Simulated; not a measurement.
# Si, a composed functional: a self-consistent calculation at fixed positions

Program: an electronic-structure code (development build), plane waves with its own PAW datasets. The system is an isolated atom, molecule or cluster in a periodic box.

## Input

Lengths are in Å, energies in eV and positions fractional. Keys for the starting density, mixing and convergence are left out.

```yaml
crystal:
  lattice:
    - [10.361393, 0.0, 0.0]
    - [0.0, 9.744058, 0.0]
    - [0.0, 0.0, 10.134041]
  atoms:
    - { symbol: Si, position: [0.299328, 0.69353, 0.231642] }
kpoints:
  mp_grid: { grid: [1, 1, 1], shift: [0.0, 0.0, 0.0] }
magnetization:
  spin_polarized: false
scf:
  occupations: { method: fermi_dirac }
  lower_state_search: "off"
hamiltonian:
  pseudopotentials: { kind: paw }
  xc:
    exchange: { pbe: { weight: 1.0, kappa: 0.608, mu: 0.2328 } }
    correlation: pbesol
basis:
  ecutwfc: 420
```

## Result

- Free energy: -633.1873 eV per cell, -633.1873 eV per atom (its zero depends on the PAW datasets)
- Energy extrapolated to zero smearing: -632.9963 eV per cell
- Valence electrons: 4
- k-points at the start of the run: 1
- Spin: not polarised

Electrons near each atom are the smooth valence density's integral over a sphere (radii in Å: Si 1.40). The spheres may overlap, only waves up to 11 Å⁻¹ are summed, and the values aren't ionic charges.

| Atom | Electrons |
|---|---|
| Si 1 | 2.54 |

Long-wave Fourier components of the smooth valence density, as its integral over the cell times exp(-iG·r), in electrons:

| h k l | d, Å | Re | Im |
|---|---|---|---|
| 1 0 0 | 10.361 | -1.08 | -3.36 |
| 0 0 1 | 10.134 | 0.40 | -3.48 |
| 0 1 0 | 9.744 | -1.21 | 3.25 |
| 1 0 1 | 7.245 | -3.04 | 0.60 |
| 1 0 -1 | 7.245 | 2.83 | -1.28 |
| 1 1 0 | 7.098 | 3.07 | 0.14 |
| 1 -1 0 | 7.098 | -2.42 | 1.89 |
| 0 1 1 | 7.024 | 2.72 | 1.38 |
| 0 1 -1 | 7.024 | -2.97 | -0.72 |
| 1 1 1 | 5.814 | 0.43 | -2.67 |
| 1 1 -1 | 5.814 | 0.19 | 2.70 |
| 1 -1 1 | 5.814 | 1.41 | 2.31 |
| 1 -1 -1 | 5.814 | -1.90 | -1.92 |
| 2 0 0 | 5.181 | -2.00 | 1.43 |

This state isn't known to be the ground state.
